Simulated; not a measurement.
# Te2OsSc6, PBE: a self-consistent calculation at fixed positions

Program: an electronic-structure code (development build), plane waves with its own PAW datasets. The cell is strained, with displaced atoms. It was generated, and needn't be a real material.

## Input

Lengths are in Å, energies in eV and positions fractional. Keys for the starting density, mixing and convergence are left out.

```yaml
crystal:
  lattice:
    - [8.303423, -0.251647, -0.141523]
    - [-4.369644, 6.941557, 0.035121]
    - [-0.071699, -0.02085, 3.699875]
  atoms:
    - { symbol: Te, position: [0.332578, 0.639727, 0.090228] }
    - { symbol: Te, position: [0.688739, 0.310582, 0.056402] }
    - { symbol: Os, position: [0.006973, 0.99541, 0.560729] }
    - { symbol: Sc, position: [0.611817, 0.011108, 0.601193] }
    - { symbol: Sc, position: [0.402278, 0.365624, 0.478633] }
    - { symbol: Sc, position: [0.996009, 0.618101, 0.590158] }
    - { symbol: Sc, position: [0.280426, 0.046782, 0.951734] }
    - { symbol: Sc, position: [0.721547, 0.74443, 0.918978] }
    - { symbol: Sc, position: [0.003368, 0.244922, 0.00228] }
kpoints:
  mp_grid: { grid: [3, 3, 5], shift: [0.5, 0.5, 0.5] }
magnetization:
  spin_polarized: false
scf:
  occupations: { method: fermi_dirac }
  lower_state_search: "off"
hamiltonian:
  pseudopotentials: { kind: paw }
  xc: pbe
basis:
  ecutwfc: 420
```

## Result

- Free energy: -38163.2390 eV per cell, -4240.3599 eV per atom (its zero depends on the PAW datasets)
- Energy extrapolated to zero smearing: -38163.0842 eV per cell
- Valence electrons: 114
- k-points at the start of the run: 23
- Spin: not polarised

Electrons near each atom are the smooth valence density's integral over a sphere (radii in Å: Te 1.40, Os 1.40, Sc 1.40). The spheres may overlap, only waves up to 11 Å⁻¹ are summed, and the values aren't ionic charges.

| Atom | Electrons |
|---|---|
| Te 1 | 14.20 |
| Te 2 | 14.30 |
| Os 3 | 14.85 |
| Sc 4 | 9.56 |
| Sc 5 | 9.55 |
| Sc 6 | 9.42 |
| Sc 7 | 9.76 |
| Sc 8 | 9.63 |
| Sc 9 | 9.64 |

Long-wave Fourier components of the smooth valence density, as its integral over the cell times exp(-iG·r), in electrons:

| h k l | d, Å | Re | Im |
|---|---|---|---|
| 1 -1 0 | 7.283 | 4.94 | 0.66 |
| 1 0 0 | 6.889 | 2.50 | 0.94 |
| 0 1 0 | 6.806 | 5.41 | -6.05 |
| 2 -1 0 | 4.143 | 13.3 | -8.27 |
| 1 -2 0 | 4.089 | 19.5 | -5.35 |
| 1 1 0 | 3.879 | 12.6 | 3.76 |
| 0 0 1 | 3.698 | 10.8 | 7.53 |
| 2 -2 0 | 3.642 | 4.41 | 0.52 |
| 2 0 0 | 3.445 | 1.74 | 0.82 |
| 0 2 0 | 3.403 | -0.71 | -8.36 |
| 1 -1 -1 | 3.332 | -14.8 | 0.68 |
| 1 0 -1 | 3.310 | -2.78 | -6.82 |
| 0 1 -1 | 3.266 | -3.89 | -16.1 |
| 1 -1 1 | 3.264 | -5.56 | 10.5 |

This state isn't known to be the ground state.
